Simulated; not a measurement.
# Au3YB2, a composed functional: a self-consistent calculation at fixed positions

Program: an electronic-structure code (development build), plane waves with its own PAW datasets. The cell is a known structure type with other elements put in, then strained and with its atoms displaced. It was generated, and needn't be a real material.

## Input

Lengths are in Å, energies in eV and positions fractional. Keys for the starting density, mixing and convergence are left out.

```yaml
crystal:
  lattice:
    - [2.880042, 4.793349, 0.089807]
    - [-2.824394, 4.761221, -0.111248]
    - [0.120808, -0.007438, 3.251705]
  atoms:
    - { symbol: Au, position: [0.510327, 0.497771, 0.513718] }
    - { symbol: Au, position: [0.503612, 0.008951, 0.524542] }
    - { symbol: Au, position: [0.006639, 0.502254, 0.506643] }
    - { symbol: "Y", position: [0.999872, 0.002761, 0.011196] }
    - { symbol: B, position: [0.347181, 0.329168, 0.998924] }
    - { symbol: B, position: [0.673047, 0.659274, 0.008552] }
kpoints:
  mp_grid: { grid: [4, 4, 6], shift: [0.0, 0.5, 0.0] }
magnetization:
  spin_polarized: false
scf:
  occupations: { method: fermi_dirac, width: 0.029 }
  lower_state_search: "off"
hamiltonian:
  pseudopotentials: { kind: paw }
  xc: { exchange: slater, correlation: lda }
basis:
  ecutwfc: 420
```

## Result

- Free energy: -42639.3199 eV per cell, -7106.5533 eV per atom (its zero depends on the PAW datasets)
- Energy extrapolated to zero smearing: -42639.3149 eV per cell
- Valence electrons: 74
- k-points at the start of the run: 48
- Spin: not polarised

Electrons near each atom are the smooth valence density's integral over a sphere (radii in Å: Au 1.40, Y 1.40, B 1.15). The spheres may overlap, only waves up to 11 Å⁻¹ are summed, and the values aren't ionic charges.

| Atom | Electrons |
|---|---|
| Au 1 | 18.26 |
| Au 2 | 18.21 |
| Au 3 | 18.16 |
| Y 4 | 8.89 |
| B 5 | 2.88 |
| B 6 | 2.81 |

Long-wave Fourier components of the smooth valence density, as its integral over the cell times exp(-iG·r), in electrons:

| h k l | d, Å | Re | Im |
|---|---|---|---|
| 1 0 0 | 4.916 | -9.93 | 0.87 |
| 0 1 0 | 4.865 | -9.92 | -1.09 |
| 1 1 0 | 4.777 | -9.64 | 1.23 |
| 0 0 1 | 3.245 | -28.5 | 3.06 |
| 1 -1 0 | 2.846 | -3.91 | -1.11 |
| 2 1 0 | 2.793 | -3.83 | 0.95 |
| 1 0 1 | 2.786 | 14.2 | -2.89 |
| 0 1 -1 | 2.784 | 14.4 | 0.49 |
| 1 2 0 | 2.766 | -3.81 | 0.98 |
| 1 1 -1 | 2.691 | 14.0 | 0.53 |
| 1 1 1 | 2.678 | 13.6 | -2.35 |
| 1 0 -1 | 2.637 | 13.4 | 1.94 |
| 0 1 1 | 2.623 | 13.7 | 0.44 |
| 2 0 0 | 2.458 | 31.5 | -2.31 |

This state isn't known to be the ground state.
